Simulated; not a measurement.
# SbPNb3, r2SCAN with spin-orbit coupling: a self-consistent calculation at fixed positions

Program: an electronic-structure code (development build), plane waves with its own PAW datasets. The cell is a known structure type with other elements put in, at an estimated volume. It was generated, and needn't be a real material.

## Input

Lengths are in Å, energies in eV and positions fractional. Keys for the starting density, mixing and convergence are left out.

```yaml
crystal:
  lattice:
    - [4.551794, 0.0, 0.0]
    - [0.0, 4.551794, 0.0]
    - [0.0, 0.0, 4.551794]
  atoms:
    - { symbol: Sb, position: [0.5, 0.5, 0.5] }
    - { symbol: P, position: [0.0, 0.0, 0.0] }
    - { symbol: Nb, position: [0.0, 0.5, 0.5], spin: 1, spin_axis: [0.0, 0.0, 1.0] }
    - { symbol: Nb, position: [0.5, 0.0, 0.5], spin: 1, spin_axis: [0.0, 0.0, 1.0] }
    - { symbol: Nb, position: [0.5, 0.5, 0.0], spin: 1, spin_axis: [0.0, 0.0, 1.0] }
kpoints:
  mp_grid: { grid: [4, 4, 4], shift: [0.5, 0.5, 0.5] }
magnetization:
  noncollinear: true
  spin_orbit: true
scf:
  occupations: { method: fermi_dirac }
hamiltonian:
  pseudopotentials: { kind: paw_fr }
  xc: r2scan
basis:
  ecutwfc: 500
```

## Result

- Free energy: -20909.4732 eV per cell, -4181.8946 eV per atom (its zero depends on the PAW datasets)
- Energy extrapolated to zero smearing: -20909.4285 eV per cell
- Valence electrons: 59
- k-points at the start of the run: 6
- Spin: spinor wavefunctions, with every site's spin moment under 0.01 μB

Electrons near each atom are the smooth valence density's integral over a sphere (radii in Å: Sb 1.40, P 1.39, Nb 1.40). The spheres may overlap, only waves up to 11 Å⁻¹ are summed, and the values aren't ionic charges.

| Atom | Electrons |
|---|---|
| Sb 1 | 15.22 |
| P 2 | 4.10 |
| Nb 3 | 11.82 |
| Nb 4 | 11.82 |
| Nb 5 | 11.82 |

Long-wave Fourier components of the smooth valence density, as its integral over the cell times exp(-iG·r), in electrons:

| h k l | d, Å | Re | Im |
|---|---|---|---|
| 0 0 1 | 4.552 | -18.1 | 0.00 |
| 0 1 0 | 4.552 | -18.1 | 0.00 |
| 1 0 0 | 4.552 | -18.1 | 0.00 |
| 0 1 1 | 3.219 | 4.20 | 0.00 |
| 0 1 -1 | 3.219 | 4.20 | 0.00 |
| 1 0 1 | 3.219 | 4.20 | 0.00 |
| 1 0 -1 | 3.219 | 4.20 | 0.00 |
| 1 1 0 | 3.219 | 4.20 | 0.00 |
| 1 -1 0 | 3.219 | 4.20 | 0.00 |
| 1 1 1 | 2.628 | 10.6 | 0.00 |
| 1 1 -1 | 2.628 | 10.6 | 0.00 |
| 1 -1 1 | 2.628 | 10.6 | 0.00 |
| 1 -1 -1 | 2.628 | 10.6 | 0.00 |
| 0 0 2 | 2.276 | 21.5 | 0.00 |

This state isn't known to be the ground state.
